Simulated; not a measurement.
# Sr2Y2Co4O10, PBE +U: a self-consistent calculation at fixed positions

Program: an electronic-structure code (development build), plane waves with its own PAW datasets. The cell is a known structure type with other elements put in, at an estimated volume. It was generated, and needn't be a real material.

## Input

Lengths are in Å, energies in eV and positions fractional. Keys for the starting density, mixing and convergence are left out.

```yaml
crystal:
  lattice:
    - [3.79008761, 0.0, 7.30548676]
    - [0.0, 3.79008761, 0.0]
    - [3.79008761, 0.0, -7.30548676]
  atoms:
    - { symbol: Sr, position: [0.0, 0.0, 0.0], spin: 0.0 }
    - { symbol: Sr, position: [0.5, 0.0, 0.5], spin: 0.0 }
    - { symbol: "Y", position: [0.25, 0.0, 0.75], spin: 0.0 }
    - { symbol: "Y", position: [0.75, 0.0, 0.25], spin: 0.0 }
    - { symbol: Co, position: [0.37965, 0.5, 0.12035], spin: 3.0 }
    - { symbol: Co, position: [0.87965, 0.5, 0.62035], spin: 3.0 }
    - { symbol: Co, position: [0.12035, 0.5, 0.37965], spin: -3.0 }
    - { symbol: Co, position: [0.62035, 0.5, 0.87965], spin: -3.0 }
    - { symbol: O, position: [0.25, 0.5, 0.25], spin: 0.0 }
    - { symbol: O, position: [0.75, 0.5, 0.75], spin: 0.0 }
    - { symbol: O, position: [0.1561, 0.5, 0.8439], spin: 0.0 }
    - { symbol: O, position: [0.6561, 0.5, 0.3439], spin: 0.0 }
    - { symbol: O, position: [0.4061, 0.0, 0.0939], spin: 0.0 }
    - { symbol: O, position: [0.9061, 0.0, 0.5939], spin: 0.0 }
    - { symbol: O, position: [0.3439, 0.5, 0.6561], spin: 0.0 }
    - { symbol: O, position: [0.8439, 0.5, 0.1561], spin: 0.0 }
    - { symbol: O, position: [0.0939, 0.0, 0.4061], spin: 0.0 }
    - { symbol: O, position: [0.5939, 0.0, 0.9061], spin: 0.0 }
kpoints:
  mp_grid: { grid: [3, 5, 3], shift: [0.0, 0.0, 0.0] }
magnetization:
  spin_polarized: true
scf:
  occupations: { method: methfessel_paxton, width: 0.0751 }
hamiltonian:
  pseudopotentials: { kind: paw }
  xc: pbe
  hubbard:
    projectors: all-electron-ortho-atomic
    sites: [{ species: Co, l: d, u_eff: 3.06 }]
basis:
  ecutwfc: 420
```

## Result

- Free energy: -40970.7589 eV per cell, -2276.1533 eV per atom (its zero depends on the PAW datasets)
- Energy extrapolated to zero smearing: -40970.7582 eV per cell
- Valence electrons: 170
- k-points at the start of the run: 23 (the crystal's symmetry wasn't imposed)
- Spin: collinear
- Total spin moment of the cell: about 0.0 μB

Electrons near each atom are the smooth valence density's integral over a sphere (radii in Å: Sr 1.40, Y 1.40, Co 1.39, O 0.95). The spheres may overlap, only waves up to 11 Å⁻¹ are summed, and the values aren't ionic charges. The spin moments are the program's own, from other spheres that don't overlap.

| Atom | Electrons | Spin moment, μB |
|---|---|---|
| Sr 1 | 8.03 | 0.00 |
| Sr 2 | 8.03 | 0.00 |
| Y 3 | 9.10 | 0.00 |
| Y 4 | 9.10 | 0.00 |
| Co 5 | 17.42 | 2.03 |
| Co 6 | 17.42 | 2.03 |
| Co 7 | 17.42 | -2.03 |
| Co 8 | 17.42 | -2.03 |
| O 9 | 5.72 | 0.00 |
| O 10 | 5.72 | 0.00 |
| O 11 | 5.74 | 0.01 |
| O 12 | 5.74 | 0.01 |
| O 13 | 5.74 | 0.00 |
| O 14 | 5.74 | 0.00 |
| O 15 | 5.74 | -0.01 |
| O 16 | 5.74 | -0.01 |
| O 17 | 5.74 | 0.00 |
| O 18 | 5.74 | 0.00 |

Long-wave Fourier components of the smooth valence density, as its integral over the cell times exp(-iG·r), in electrons:

| h k l | d, Å | Re | Im |
|---|---|---|---|
| 1 0 -1 | 7.306 | -11.6 | 0.00 |
| 0 1 0 | 3.790 | -40.0 | 0.00 |
| 1 0 1 | 3.790 | -40.0 | 0.00 |
| 2 0 -2 | 3.653 | -48.0 | 0.00 |
| 0 0 2 | 3.364 | -8.19 | 0.00 |
| 1 1 -1 | 3.364 | -8.19 | 0.00 |
| 1 -1 -1 | 3.364 | -8.19 | 0.00 |
| 2 0 0 | 3.364 | -8.19 | 0.00 |
| 1 1 1 | 2.680 | 38.9 | 0.00 |
| 1 -1 1 | 2.680 | 38.9 | 0.00 |
| 1 0 -3 | 2.630 | 54.7 | 0.00 |
| 2 1 -2 | 2.630 | 54.7 | 0.00 |
| 2 -1 -2 | 2.630 | 54.7 | 0.00 |
| 3 0 -1 | 2.630 | 54.7 | 0.00 |

This state isn't known to be the ground state.
